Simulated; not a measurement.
# Ba2Mg2F8Cl, PBE: a self-consistent calculation at fixed positions

Program: an electronic-structure code (development build), plane waves with its own PAW datasets. The cell is a crystal's, with a point defect. It was generated, and needn't be a real material.

## Input

Lengths are in Å, energies in eV and positions fractional. Keys for the starting density, mixing and convergence are left out.

```yaml
crystal:
  lattice:
    - [4.37314, -0.084952, -0.051651]
    - [2.3359, -7.64714, 0.018296]
    - [0.072883, 0.035417, -6.141008]
  atoms:
    - { symbol: Ba, position: [0.845415, 0.293456, 0.459427] }
    - { symbol: Ba, position: [0.161357, 0.697297, 0.959393] }
    - { symbol: Mg, position: [0.411865, 0.168978, 0.997539] }
    - { symbol: Mg, position: [0.576442, 0.82614, 0.512515] }
    - { symbol: F, position: [0.300305, 0.398491, 0.200045] }
    - { symbol: F, position: [0.691382, 0.605928, 0.702401] }
    - { symbol: F, position: [0.342114, 0.322072, 0.743526] }
    - { symbol: F, position: [0.665162, 0.665347, 0.225614] }
    - { symbol: F, position: [0.471429, 0.054168, 0.319658] }
    - { symbol: F, position: [0.542824, 0.948213, 0.804655] }
    - { symbol: F, position: [0.918917, 0.160748, 0.001955] }
    - { symbol: F, position: [0.074423, 0.83636, 0.510794] }
    - { symbol: Cl, position: [0.904823, 0.392104, 0.002482] }
kpoints:
  mp_grid: { grid: [4, 3, 3], shift: [0.5, 0.5, 0.0] }
magnetization:
  spin_polarized: false
scf:
  occupations: { method: fermi_dirac }
  lower_state_search: "off"
hamiltonian:
  pseudopotentials: { kind: paw }
  xc: pbe
basis:
  ecutwfc: 420
```

## Result

- Free energy: -23309.0086 eV per cell, -1793.0007 eV per atom (its zero depends on the PAW datasets)
- Energy extrapolated to zero smearing: -23308.9415 eV per cell
- Valence electrons: 103
- k-points at the start of the run: 18
- Spin: not polarised

Electrons near each atom are the smooth valence density's integral over a sphere (radii in Å: Ba 1.40, Mg 1.40, F 0.96, Cl 1.28). The spheres may overlap, only waves up to 11 Å⁻¹ are summed, and the values aren't ionic charges.

| Atom | Electrons |
|---|---|
| Ba 1 | 7.32 |
| Ba 2 | 7.32 |
| Mg 3 | 9.44 |
| Mg 4 | 9.25 |
| F 5 | 6.74 |
| F 6 | 6.72 |
| F 7 | 6.73 |
| F 8 | 6.69 |
| F 9 | 6.71 |
| F 10 | 6.73 |
| F 11 | 6.74 |
| F 12 | 6.69 |
| Cl 13 | 6.51 |

Long-wave Fourier components of the smooth valence density, as its integral over the cell times exp(-iG·r), in electrons:

| h k l | d, Å | Re | Im |
|---|---|---|---|
| 0 1 0 | 7.600 | 1.53 | -4.03 |
| 0 0 1 | 6.139 | 6.14 | 1.45 |
| 0 1 -1 | 4.805 | -1.28 | -18.4 |
| 0 1 1 | 4.747 | -9.22 | -15.9 |
| 1 1 0 | 4.244 | -19.8 | -4.51 |
| 1 0 0 | 4.157 | -16.0 | 2.90 |
| 0 2 0 | 3.800 | -15.0 | 3.05 |
| 1 1 1 | 3.524 | -1.59 | 5.74 |
| 1 0 1 | 3.485 | 2.42 | -9.07 |
| 1 1 -1 | 3.459 | -1.47 | 6.98 |
| 1 0 -1 | 3.401 | 4.74 | -6.72 |
| 1 2 0 | 3.375 | 2.71 | 5.02 |
| 0 2 -1 | 3.249 | 6.27 | -16.4 |
| 1 -1 0 | 3.247 | 1.08 | 0.59 |

This state isn't known to be the ground state.
